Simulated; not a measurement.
# SmAu6, PBE: a self-consistent calculation at fixed positions

Program: an electronic-structure code (development build), plane waves with its own PAW datasets. The cell is a crystal's, with a point defect. It was generated, and needn't be a real material.

## Input

Lengths are in Å, energies in eV and positions fractional. Keys for the starting density, mixing and convergence are left out.

```yaml
crystal:
  lattice:
    - [6.597057, -0.052772, -0.125026]
    - [-0.040967, 5.188916, -0.021879]
    - [-0.099052, -0.022329, 5.15451]
  atoms:
    - { symbol: Sm, position: [0.500251, 0.506899, 0.328775] }
    - { symbol: Au, position: [0.006676, 0.513532, 0.332633] }
    - { symbol: Au, position: [0.493343, 0.005858, 0.651086] }
    - { symbol: Au, position: [0.250127, 0.995094, 0.151625] }
    - { symbol: Au, position: [0.742631, 0.99941, 0.169548] }
    - { symbol: Au, position: [0.741907, 0.495909, 0.861357] }
    - { symbol: Au, position: [0.265052, 0.516449, 0.855759] }
kpoints:
  mp_grid: { grid: [3, 4, 4], shift: [0.5, 0.5, 0.0] }
magnetization:
  spin_polarized: false
scf:
  occupations: { method: fermi_dirac }
  lower_state_search: "off"
hamiltonian:
  pseudopotentials: { kind: paw }
  xc: pbe
basis:
  ecutwfc: 420
```

## Result

- Free energy: -87136.5072 eV per cell, -12448.0725 eV per atom (its zero depends on the PAW datasets)
- Energy extrapolated to zero smearing: -87136.0520 eV per cell
- Valence electrons: 130
- k-points at the start of the run: 24
- Spin: not polarised

Electrons near each atom are the smooth valence density's integral over a sphere (radii in Å: Sm 1.40, Au 1.40). The spheres may overlap, only waves up to 11 Å⁻¹ are summed, and the values aren't ionic charges.

| Atom | Electrons |
|---|---|
| Sm 1 | 13.67 |
| Au 2 | 17.65 |
| Au 3 | 17.67 |
| Au 4 | 17.66 |
| Au 5 | 17.65 |
| Au 6 | 17.69 |
| Au 7 | 17.72 |

Long-wave Fourier components of the smooth valence density, as the integral over the cell of the density times exp(-iG·r), in electrons:

| h k l | d, Å | Re | Im |
|---|---|---|---|
| 1 0 0 | 6.593 | -16.9 | -1.37 |
| 0 1 0 | 5.188 | -12.2 | 3.10 |
| 0 0 1 | 5.152 | 13.9 | -14.0 |
| 1 0 -1 | 4.137 | 3.68 | 15.4 |
| 1 -1 0 | 4.109 | -18.7 | -1.29 |
| 1 1 0 | 4.045 | -14.1 | 1.01 |
| 1 0 1 | 3.986 | 5.75 | -15.7 |
| 0 1 -1 | 3.672 | -0.47 | 12.7 |
| 0 1 1 | 3.639 | 2.23 | -11.8 |
| 2 0 0 | 3.296 | -15.5 | -0.09 |
| 1 -1 -1 | 3.239 | 7.56 | 5.46 |
| 1 1 -1 | 3.230 | 9.36 | 2.27 |
| 1 -1 1 | 3.187 | 9.71 | -7.10 |
| 1 1 1 | 3.136 | 12.4 | -6.49 |

This state isn't known to be the ground state. Spin polarisation was switched off, and a magnetic state may lie much lower.
